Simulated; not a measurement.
# GaAgCs2Br6, r2SCAN: a self-consistent calculation at fixed positions

Program: an electronic-structure code (development build), plane waves with its own PAW datasets. The cell is a slab in vacuum. It was generated, and needn't be a real material.

## Input

Lengths are in Å, energies in eV and positions fractional. Keys for the starting density, mixing and convergence are left out.

```yaml
crystal:
  lattice:
    - [7.770959, 0.0, 0.0]
    - [4.032825, -6.771935, 0.0]
    - [0.0, 0.0, 22.01707451]
  atoms:
    - { symbol: Ga, position: [0.30741, 0.297249, 0.61393599] }
    - { symbol: Ag, position: [0.573065, 0.683995, 0.45472105] }
    - { symbol: Cs, position: [0.263373, 0.294876, 0.38606401] }
    - { symbol: Cs, position: [0.934704, 0.981058, 0.52995966] }
    - { symbol: Br, position: [0.445101, 0.484895, 0.53299181] }
    - { symbol: Br, position: [0.456985, 0.993331, 0.52591005] }
    - { symbol: Br, position: [0.799197, 0.806034, 0.3919919] }
    - { symbol: Br, position: [0.786418, 0.288835, 0.39502721] }
    - { symbol: Br, position: [0.298285, 0.795316, 0.40585354] }
    - { symbol: Br, position: [0.963297, 0.459955, 0.52667487] }
kpoints:
  mp_grid: { grid: [3, 3, 1], shift: [0.0, 0.0, 0.0] }
magnetization:
  spin_polarized: false
scf:
  occupations: { method: gaussian, width: 0.164 }
  lower_state_search: "off"
hamiltonian:
  pseudopotentials: { kind: paw }
  xc: r2scan
efield:
  axis: 3
  dipole_correction: true
  amplitude: 0.266
basis:
  ecutwfc: 500
```

## Result

- Free energy: -39531.3548 eV per cell, -3953.1355 eV per atom (its zero depends on the PAW datasets)
- Energy extrapolated to zero smearing: -39531.3125 eV per cell
- Valence electrons: 92
- k-points at the start of the run: 5
- Spin: not polarised

Electrons near each atom are the smooth valence density's integral over a sphere (radii in Å: Ga 1.40, Ag 1.40, Cs 1.40, Br 1.40). The spheres may overlap, only waves up to 11 Å⁻¹ are summed, and the values aren't ionic charges.

| Atom | Electrons |
|---|---|
| Ga 1 | 11.47 |
| Ag 2 | 18.15 |
| Cs 3 | 6.67 |
| Cs 4 | 6.67 |
| Br 5 | 6.03 |
| Br 6 | 6.08 |
| Br 7 | 6.00 |
| Br 8 | 5.97 |
| Br 9 | 6.34 |
| Br 10 | 6.01 |

Long-wave Fourier components of the smooth valence density, as its integral over the cell times exp(-iG·r), in electrons:

| h k l | d, Å | Re | Im |
|---|---|---|---|
| 0 0 1 | 22.017 | -80.0 | -9.84 |
| 0 0 2 | 11.008 | 50.0 | 14.7 |
| 0 0 3 | 7.339 | -16.5 | -13.0 |
| 1 1 0 | 6.803 | -10.5 | -8.55 |
| 0 1 0 | 6.772 | -9.01 | 2.47 |
| 1 0 0 | 6.677 | -17.9 | -3.67 |
| 1 1 1 | 6.500 | -1.81 | 5.52 |
| 1 1 -1 | 6.500 | 17.0 | 14.2 |
| 0 1 1 | 6.473 | 18.5 | -5.57 |
| 0 1 -1 | 6.473 | -2.90 | -4.75 |
| 1 0 1 | 6.389 | 25.3 | 2.22 |
| 1 0 -1 | 6.389 | 7.63 | 0.21 |
| 1 1 2 | 5.787 | 15.6 | -5.91 |
| 1 1 -2 | 5.787 | -16.9 | -19.4 |

This state isn't known to be the ground state.
